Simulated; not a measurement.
# Bi2Fe2O6, PBE: a self-consistent calculation at fixed positions

Program: an electronic-structure code (development build), plane waves with its own PAW datasets. The cell matches entry 7233675 of the Crystallography Open Database, at 0.990 times its volume per atom.

## Input

Lengths are in Å, energies in eV and positions fractional. Keys for the starting density, mixing and convergence are left out.

```yaml
crystal:
  lattice:
    - [2.78200729, 1.60619958, 4.61103819]
    - [-2.78200729, 1.60619958, 4.61103819]
    - [0.0, -3.2123892, 4.61103819]
  atoms:
    - { symbol: Bi, position: [0.0, 0.0, 0.0], spin: 0.0 }
    - { symbol: Bi, position: [0.5, 0.5, 0.5], spin: 0.0 }
    - { symbol: Fe, position: [0.22109, 0.22109, 0.22109], spin: 4.0 }
    - { symbol: Fe, position: [0.72109, 0.72109, 0.72109], spin: -4.0 }
    - { symbol: O, position: [0.3983, 0.52383, 0.93489], spin: 0.0 }
    - { symbol: O, position: [0.93489, 0.3983, 0.52383], spin: 0.0 }
    - { symbol: O, position: [0.52383, 0.93489, 0.3983], spin: 0.0 }
    - { symbol: O, position: [0.43489, 0.02383, 0.8983], spin: 0.0 }
    - { symbol: O, position: [0.02383, 0.8983, 0.43489], spin: 0.0 }
    - { symbol: O, position: [0.8983, 0.43489, 0.02383], spin: 0.0 }
kpoints:
  mp_grid: { grid: [4, 4, 4], shift: [0.0, 0.0, 0.0] }
magnetization:
  spin_polarized: true
scf:
  occupations: { method: gaussian, width: 0.1584 }
hamiltonian:
  pseudopotentials: { kind: paw }
  xc: pbe
basis:
  ecutwfc: 420
```

## Result

- Free energy: -37155.9228 eV per cell, -3715.5923 eV per atom (its zero depends on the PAW datasets)
- Energy extrapolated to zero smearing: -37155.9228 eV per cell
- Valence electrons: 98
- k-points at the start of the run: 14
- Spin: collinear
- Total spin moment of the cell: about 0.0 μB

Electrons near each atom are the smooth valence density's integral over a sphere (radii in Å: Bi 1.40, Fe 1.40, O 0.95). The spheres may overlap, only waves up to 11 Å⁻¹ are summed, and the values aren't ionic charges. The spin moments are the program's own, from other spheres that don't overlap.

| Atom | Electrons | Spin moment, μB |
|---|---|---|
| Bi 1 | 12.66 | 0.00 |
| Bi 2 | 12.66 | 0.00 |
| Fe 3 | 15.98 | 3.45 |
| Fe 4 | 15.98 | -3.45 |
| O 5 | 5.68 | 0.07 |
| O 6 | 5.68 | 0.07 |
| O 7 | 5.68 | 0.07 |
| O 8 | 5.68 | -0.07 |
| O 9 | 5.68 | -0.07 |
| O 10 | 5.68 | -0.07 |

Long-wave Fourier components of the smooth valence density, as its integral over the cell times exp(-iG·r), in electrons:

| h k l | d, Å | Re | Im |
|---|---|---|---|
| 0 1 1 | 3.954 | -10.0 | -15.7 |
| 1 0 1 | 3.954 | -10.0 | -15.7 |
| 1 1 0 | 3.954 | -10.0 | -15.7 |
| 1 1 2 | 2.810 | 26.4 | 8.37 |
| 1 2 1 | 2.810 | 26.4 | 8.37 |
| 2 1 1 | 2.810 | 26.4 | 8.37 |
| 1 -1 0 | 2.782 | 26.4 | 0.00 |
| 0 1 -1 | 2.782 | 26.4 | 0.00 |
| 1 0 -1 | 2.782 | 26.4 | 0.00 |
| 0 1 2 | 2.382 | -8.61 | 6.79 |
| 0 2 1 | 2.382 | 8.61 | -6.79 |
| 1 0 2 | 2.382 | 8.61 | -6.79 |
| 2 0 1 | 2.382 | -8.61 | 6.79 |
| 1 2 0 | 2.382 | -8.61 | 6.79 |

This state isn't known to be the ground state.
